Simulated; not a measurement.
# SnVFe2, PBE with spin-orbit coupling: a self-consistent calculation at fixed positions

Program: an electronic-structure code (development build), plane waves with its own PAW datasets. The cell matches entry 1523356 of the Crystallography Open Database, at 1.044 times its volume per atom.

## Input

Lengths are in Å, energies in eV and positions fractional. Keys for the starting density, mixing and convergence are left out.

```yaml
crystal:
  lattice:
    - [0.0, 3.022903, 3.022903]
    - [3.022903, 0.0, 3.022903]
    - [3.022903, 3.022903, 0.0]
  atoms:
    - { symbol: Sn, position: [0.0, 0.0, 0.0] }
    - { symbol: V, position: [0.5, 0.5, 0.5] }
    - { symbol: Fe, position: [0.25, 0.25, 0.25] }
    - { symbol: Fe, position: [0.75, 0.75, 0.75] }
kpoints:
  mp_grid: { grid: [5, 5, 5], shift: [0.0, 0.0, 0.0] }
magnetization:
  noncollinear: true
  spin_orbit: true
scf:
  occupations: { method: fermi_dirac }
hamiltonian:
  pseudopotentials: { kind: paw_fr }
  xc: pbe
basis:
  ecutwfc: 420
```

## Result

- Free energy: -17900.1614 eV per cell, -4475.0404 eV per atom (its zero depends on the PAW datasets)
- Energy extrapolated to zero smearing: -17900.0592 eV per cell
- Valence electrons: 59
- k-points at the start of the run: 10
- Spin: spinor wavefunctions, with every site's spin moment under 0.01 μB

Electrons near each atom are the smooth valence density's integral over a sphere (radii in Å: Sn 1.40, V 1.40, Fe 1.40). The spheres may overlap, only waves up to 11 Å⁻¹ are summed, and the values aren't ionic charges.

| Atom | Electrons |
|---|---|
| Sn 1 | 12.67 |
| V 2 | 12.28 |
| Fe 3 | 15.93 |
| Fe 4 | 15.93 |

Long-wave Fourier components of the smooth valence density, as the integral over the cell of the density times exp(-iG·r), in electrons:

| h k l | d, Å | Re | Im |
|---|---|---|---|
| 0 1 1 | 3.023 | -6.50 | 0.00 |
| 1 0 1 | 3.023 | -6.50 | 0.00 |
| 1 1 0 | 3.023 | -6.50 | 0.00 |
| 0 1 -1 | 2.138 | 29.6 | 0.00 |
| 1 0 -1 | 2.138 | 29.6 | 0.00 |
| 1 1 2 | 2.138 | 29.6 | 0.00 |
| 1 -1 0 | 2.138 | 29.6 | 0.00 |
| 1 2 1 | 2.138 | 29.6 | 0.00 |
| 2 1 1 | 2.138 | 29.6 | 0.00 |
| 0 1 2 | 1.823 | -0.45 | 0.00 |
| 0 2 1 | 1.823 | -0.45 | 0.00 |
| 1 0 2 | 1.823 | -0.45 | 0.00 |
| 1 1 -1 | 1.823 | -0.45 | 0.00 |
| 1 2 0 | 1.823 | -0.45 | 0.00 |

A later search on this cell and these settings reached a state 19 meV per atom lower, so the state above isn't the ground state.
